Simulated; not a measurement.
# Ge2La2, LDA with spin-orbit coupling: a self-consistent calculation at fixed positions

Program: an electronic-structure code (development build), plane waves with its own PAW datasets. The cell is a known structure type with other elements put in, at an estimated volume, with no exact symmetry. It was generated, and needn't be a real material.

## Input

Lengths are in Å, energies in eV and positions fractional. Keys for the starting density, mixing and convergence are left out.

```yaml
crystal:
  lattice:
    - [-4.19117618, -0.01367924, 0.00850896]
    - [-0.01605733, -4.83112797, 0.00233529]
    - [-0.00371794, 2.41281759, 5.71795407]
  atoms:
    - { symbol: Ge, position: [0.739558, 0.068322, 0.195045] }
    - { symbol: Ge, position: [0.230723, 0.921573, 0.886657] }
    - { symbol: La, position: [0.785599, 0.365636, 0.716353] }
    - { symbol: La, position: [0.240216, 0.655872, 0.32109] }
kpoints:
  mp_grid: { grid: [4, 4, 3], shift: [0.0, 0.0, 0.0] }
magnetization:
  noncollinear: true
  spin_orbit: true
scf:
  occupations: { method: fermi_dirac }
hamiltonian:
  pseudopotentials: { kind: paw_fr }
  xc: lda
basis:
  ecutwfc: 420
```

## Result

- Free energy: -20596.9809 eV per cell, -5149.2452 eV per atom (its zero depends on the PAW datasets)
- Energy extrapolated to zero smearing: -20596.9234 eV per cell
- Valence electrons: 50
- k-points at the start of the run: 26
- Spin: spinor wavefunctions, with every site's spin moment under 0.01 μB

Electrons near each atom are the smooth valence density's integral over a sphere (radii in Å: Ge 1.40, La 1.40). The spheres may overlap, only waves up to 11 Å⁻¹ are summed, and the values aren't ionic charges.

| Atom | Electrons |
|---|---|
| Ge 1 | 12.90 |
| Ge 2 | 12.87 |
| La 3 | 8.20 |
| La 4 | 8.17 |

Long-wave Fourier components of the smooth valence density, as its integral over the cell times exp(-iG·r), in electrons:

| h k l | d, Å | Re | Im |
|---|---|---|---|
| 0 0 1 | 5.719 | 8.49 | -2.98 |
| 0 1 0 | 4.452 | 12.7 | 1.21 |
| 0 1 -1 | 4.449 | 12.2 | 5.43 |
| 1 0 0 | 4.191 | 2.40 | -0.09 |
| 1 0 1 | 3.387 | 7.99 | -0.99 |
| 1 0 -1 | 3.374 | -7.27 | -5.48 |
| 1 1 0 | 3.063 | 14.8 | 0.34 |
| 1 1 -1 | 3.057 | -15.8 | -3.15 |
| 1 -1 1 | 3.044 | 15.8 | -2.74 |
| 1 -1 0 | 3.040 | -15.2 | -0.40 |
| 0 1 1 | 2.994 | 9.88 | -1.96 |
| 0 1 -2 | 2.991 | 8.98 | 2.17 |
| 0 0 2 | 2.860 | -11.6 | 4.76 |
| 1 1 1 | 2.445 | 18.9 | -2.84 |

This state isn't known to be the ground state.
